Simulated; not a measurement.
# Y2Ta2O8, a composed functional: a self-consistent calculation at fixed positions

Program: an electronic-structure code (development build), plane waves with its own PAW datasets. The cell matches entry 9011071 of the Crystallography Open Database, at 1.026 times its volume per atom.

## Input

Lengths are in Å, energies in eV and positions fractional. Keys for the starting density, mixing and convergence are left out.

```yaml
crystal:
  lattice:
    - [5.33786211, 0.0, 0.0]
    - [0.0, 5.49824006, 0.0]
    - [-0.5781171, 0.0, 5.12176544]
  atoms:
    - { symbol: "Y", position: [0.25, 0.7694, 0.0] }
    - { symbol: "Y", position: [0.75, 0.2306, 0.0] }
    - { symbol: Ta, position: [0.25, 0.3056, 0.5] }
    - { symbol: Ta, position: [0.75, 0.6944, 0.5] }
    - { symbol: O, position: [0.49, 0.462, 0.266] }
    - { symbol: O, position: [0.01, 0.462, 0.734] }
    - { symbol: O, position: [0.51, 0.538, 0.734] }
    - { symbol: O, position: [0.99, 0.538, 0.266] }
    - { symbol: O, position: [0.081, 0.069, 0.258] }
    - { symbol: O, position: [0.419, 0.069, 0.742] }
    - { symbol: O, position: [0.919, 0.931, 0.742] }
    - { symbol: O, position: [0.581, 0.931, 0.258] }
kpoints:
  mp_grid: { grid: [4, 4, 4], shift: [0.0, 0.0, 0.0] }
magnetization:
  spin_polarized: false
scf:
  occupations: { method: fermi_dirac }
  lower_state_search: "off"
hamiltonian:
  pseudopotentials: { kind: paw }
  xc: { exchange: b88, correlation: lyp }
basis:
  ecutwfc: 420
```

## Result

- Free energy: -32210.0989 eV per cell, -2684.1749 eV per atom (its zero depends on the PAW datasets)
- Energy extrapolated to zero smearing: -32210.0989 eV per cell
- Valence electrons: 96
- k-points at the start of the run: 30
- Spin: not polarised

Electrons near each atom are the smooth valence density's integral over a sphere (radii in Å: Y 1.40, Ta 1.40, O 0.95). The spheres may overlap, only waves up to 11 Å⁻¹ are summed, and the values aren't ionic charges.

| Atom | Electrons |
|---|---|
| Y 1 | 8.92 |
| Y 2 | 8.92 |
| Ta 3 | 11.56 |
| Ta 4 | 11.56 |
| O 5 | 5.79 |
| O 6 | 5.79 |
| O 7 | 5.79 |
| O 8 | 5.79 |
| O 9 | 5.76 |
| O 10 | 5.76 |
| O 11 | 5.76 |
| O 12 | 5.76 |

Long-wave Fourier components of the smooth valence density, as its integral over the cell times exp(-iG·r), in electrons:

| h k l | d, Å | Re | Im |
|---|---|---|---|
| 0 1 0 | 5.498 | -6.15 | 0.00 |
| 0 0 1 | 5.122 | -6.59 | 0.00 |
| 1 1 0 | 3.817 | -6.49 | 0.00 |
| 1 -1 0 | 3.817 | 6.49 | 0.00 |
| 0 1 1 | 3.748 | 8.00 | 0.00 |
| 0 1 -1 | 3.748 | 8.00 | 0.00 |
| 1 1 -1 | 3.187 | 26.8 | 0.00 |
| 1 -1 -1 | 3.187 | -26.8 | 0.00 |
| 1 1 1 | 2.949 | 19.8 | 0.00 |
| 1 -1 1 | 2.949 | -19.8 | 0.00 |
| 0 2 0 | 2.749 | 8.29 | 0.00 |
| 2 0 0 | 2.652 | 5.17 | 0.00 |
| 0 0 2 | 2.561 | -12.8 | 0.00 |
| 2 0 -1 | 2.471 | 11.3 | 0.00 |

This state isn't known to be the ground state.
